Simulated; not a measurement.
# Gd2As2, r2SCAN +U: a self-consistent calculation at fixed positions

Program: an electronic-structure code (development build), plane waves with its own PAW datasets. The cell is a known structure type with other elements put in, at an estimated volume. It was generated, and needn't be a real material.

## Input

Lengths are in Å, energies in eV and positions fractional. Keys for the starting density, mixing and convergence are left out.

```yaml
crystal:
  lattice:
    - [2.98999238, 2.98999238, 0.0]
    - [-2.98999238, 2.98999238, 0.0]
    - [0.0, 0.0, 5.97998477]
  atoms:
    - { symbol: Gd, position: [0.0, 0.0, 0.0], spin: 7.0 }
    - { symbol: Gd, position: [0.5, 0.5, 0.5], spin: 7.0 }
    - { symbol: As, position: [0.0, 0.0, 0.5] }
    - { symbol: As, position: [0.5, 0.5, 0.0] }
kpoints:
  mp_grid: { grid: [4, 4, 3], shift: [0.0, 0.0, 0.5] }
magnetization:
  spin_polarized: true
scf:
  occupations: { method: fermi_dirac, width: 0.0137 }
hamiltonian:
  pseudopotentials: { kind: paw }
  xc: r2scan
  hubbard:
    projectors: all-electron-ortho-atomic
    sites: [{ species: Gd, l: f, u_eff: 3.63 }]
basis:
  ecutwfc: 500
```

## Result

- Free energy: -28428.3304 eV per cell, -7107.0826 eV per atom (its zero depends on the PAW datasets)
- Energy extrapolated to zero smearing: -28428.3300 eV per cell
- Valence electrons: 66
- k-points at the start of the run: 12
- Spin: collinear
- Total spin moment of the cell: about 14.0 μB

Electrons near each atom are the smooth valence density's integral over a sphere (radii in Å: Gd 1.40, As 1.40). The spheres may overlap, only waves up to 11 Å⁻¹ are summed, and the values aren't ionic charges. The spin moments are the program's own, from other spheres that don't overlap.

| Atom | Electrons | Spin moment, μB |
|---|---|---|
| Gd 1 | 15.57 | 7.05 |
| Gd 2 | 15.57 | 7.05 |
| As 3 | 14.26 | -0.12 |
| As 4 | 14.26 | -0.12 |

Long-wave Fourier components of the smooth valence density, as its integral over the cell times exp(-iG·r), in electrons:

| h k l | d, Å | Re | Im |
|---|---|---|---|
| 0 1 1 | 3.453 | 0.91 | 0.00 |
| 0 1 -1 | 3.453 | 0.91 | 0.00 |
| 1 0 1 | 3.453 | 0.91 | 0.00 |
| 1 0 -1 | 3.453 | 0.91 | 0.00 |
| 0 0 2 | 2.990 | 40.8 | 0.00 |
| 1 1 0 | 2.990 | 40.9 | 0.00 |
| 1 -1 0 | 2.990 | 40.9 | 0.00 |
| 1 1 2 | 2.114 | 29.1 | 0.00 |
| 1 1 -2 | 2.114 | 29.1 | 0.00 |
| 1 -1 2 | 2.114 | 29.1 | 0.00 |
| 1 -1 -2 | 2.114 | 29.1 | 0.00 |
| 0 2 0 | 2.114 | 29.1 | 0.00 |
| 2 0 0 | 2.114 | 29.1 | 0.00 |
| 0 1 3 | 1.803 | -1.65 | 0.00 |

This state isn't known to be the ground state.
